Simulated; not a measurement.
# VPt3GdPd3B, BLYP: a self-consistent calculation at fixed positions

Program: an electronic-structure code (development build), plane waves with its own PAW datasets. The cell is a stack of two films. It was generated, and needn't be a real material.

## Input

Lengths are in Å, energies in eV and positions fractional. Keys for the starting density, mixing and convergence are left out.

```yaml
crystal:
  lattice:
    - [4.058338, -0.011843, 0.014268]
    - [0.011843, -4.093887, 0.032001]
    - [0.030215, -0.067768, 8.690374]
  atoms:
    - { symbol: V, position: [0.318382, 0.77307, 0.320904] }
    - { symbol: Pt, position: [0.830296, 0.27755, 0.299001] }
    - { symbol: Pt, position: [0.79983, 0.794547, 0.102136] }
    - { symbol: Pt, position: [0.312595, 0.289125, 0.096342] }
    - { symbol: Gd, position: [0.233507, 0.644409, 0.854006] }
    - { symbol: Pd, position: [0.280381, 0.149337, 0.590692] }
    - { symbol: Pd, position: [0.776693, 0.154784, 0.858259] }
    - { symbol: Pd, position: [0.775935, 0.649027, 0.575188] }
    - { symbol: B, position: [0.76579, 0.152036, 0.590118] }
kpoints:
  mp_grid: { grid: [5, 5, 2], shift: [0.0, 0.5, 0.5] }
magnetization:
  spin_polarized: false
scf:
  occupations: { method: fermi_dirac }
  lower_state_search: "off"
hamiltonian:
  pseudopotentials: { kind: paw }
  xc: blyp
basis:
  ecutwfc: 420
```

## Result

- Free energy: -71034.2749 eV per cell, -7892.6972 eV per atom (its zero depends on the PAW datasets)
- Energy extrapolated to zero smearing: -71033.9910 eV per cell
- Valence electrons: 142
- k-points at the start of the run: 25
- Spin: not polarised

Electrons near each atom are the smooth valence density's integral over a sphere (radii in Å: V 1.40, Pt 1.40, Gd 1.40, Pd 1.40, B 1.15). The spheres may overlap, only waves up to 11 Å⁻¹ are summed, and the values aren't ionic charges.

| Atom | Electrons |
|---|---|
| V 1 | 11.87 |
| Pt 2 | 17.04 |
| Pt 3 | 17.13 |
| Pt 4 | 17.12 |
| Gd 5 | 16.10 |
| Pd 6 | 17.60 |
| Pd 7 | 17.48 |
| Pd 8 | 17.57 |
| B 9 | 3.23 |

Long-wave Fourier components of the smooth valence density, as its integral over the cell times exp(-iG·r), in electrons:

| h k l | d, Å | Re | Im |
|---|---|---|---|
| 0 0 1 | 8.689 | 6.07 | -1.96 |
| 0 0 2 | 4.345 | -0.07 | -10.0 |
| 0 1 0 | 4.093 | 0.52 | -6.58 |
| 1 0 0 | 4.058 | 4.89 | 6.07 |
| 0 1 1 | 3.726 | -0.64 | 0.69 |
| 1 0 1 | 3.687 | 4.23 | -0.42 |
| 0 1 -1 | 3.681 | 0.62 | -2.54 |
| 1 0 -1 | 3.667 | -1.81 | -1.53 |
| 0 1 2 | 3.003 | -0.37 | 2.01 |
| 1 0 2 | 2.976 | -3.21 | 3.58 |
| 0 1 -2 | 2.957 | 0.59 | 5.43 |
| 1 0 -2 | 2.955 | -2.91 | -5.13 |
| 0 0 3 | 2.897 | -9.43 | 20.9 |
| 1 1 0 | 2.890 | -3.75 | 3.67 |

This state isn't known to be the ground state.
